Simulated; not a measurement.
# La2O2Te, PBE: a self-consistent calculation at fixed positions

Program: an electronic-structure code (development build), plane waves with its own PAW datasets. The cell is strained, with displaced atoms. It was generated, and needn't be a real material.

## Input

Lengths are in Å, energies in eV and positions fractional. Keys for the starting density, mixing and convergence are left out.

```yaml
crystal:
  lattice:
    - [0.077118, 4.054044, -0.023184]
    - [4.207151, 0.077118, 0.011268]
    - [2.124217, 2.102446, -6.535955]
  atoms:
    - { symbol: La, position: [0.322619, 0.314169, 0.334408] }
    - { symbol: La, position: [0.67303, 0.606112, 0.713082] }
    - { symbol: O, position: [0.779935, 0.28025, 0.473075] }
    - { symbol: O, position: [0.222897, 0.739517, 0.50817] }
    - { symbol: Te, position: [0.910436, 0.960857, 0.072863] }
kpoints:
  mp_grid: { grid: [5, 5, 3], shift: [0.0, 0.5, 0.0] }
magnetization:
  spin_polarized: false
scf:
  occupations: { method: fermi_dirac }
  lower_state_search: "off"
hamiltonian:
  pseudopotentials: { kind: paw }
  xc: pbe
basis:
  ecutwfc: 420
```

## Result

- Free energy: -20623.8436 eV per cell, -4124.7687 eV per atom (its zero depends on the PAW datasets)
- Energy extrapolated to zero smearing: -20623.8435 eV per cell
- Valence electrons: 50
- k-points at the start of the run: 38
- Spin: not polarised

Electrons near each atom are the smooth valence density's integral over a sphere (radii in Å: La 1.40, O 0.95, Te 1.40). The spheres may overlap, only waves up to 11 Å⁻¹ are summed, and the values aren't ionic charges.

| Atom | Electrons |
|---|---|
| La 1 | 8.46 |
| La 2 | 8.19 |
| O 3 | 5.73 |
| O 4 | 5.69 |
| Te 5 | 14.21 |

Long-wave Fourier components of the smooth valence density, as the integral over the cell of the density times exp(-iG·r), in electrons:

| h k l | d, Å | Re | Im |
|---|---|---|---|
| 0 0 1 | 6.530 | -5.01 | -6.09 |
| 0 1 0 | 4.009 | 3.02 | 1.05 |
| 0 1 1 | 3.996 | 5.59 | -3.01 |
| 1 0 1 | 3.882 | 3.20 | 2.31 |
| 1 0 0 | 3.857 | 6.39 | 5.96 |
| 0 0 2 | 3.265 | 9.13 | -4.92 |
| 0 1 -1 | 3.033 | 16.8 | 8.95 |
| 0 1 2 | 3.016 | 16.4 | -6.18 |
| 1 0 2 | 2.983 | 15.7 | -5.34 |
| 1 1 1 | 2.974 | 7.75 | 4.22 |
| 1 0 -1 | 2.949 | 10.0 | 9.30 |
| 1 -1 0 | 2.865 | 6.85 | 0.60 |
| 1 1 2 | 2.711 | 14.8 | -0.48 |
| 1 1 0 | 2.702 | 11.1 | 4.83 |

This state isn't known to be the ground state.
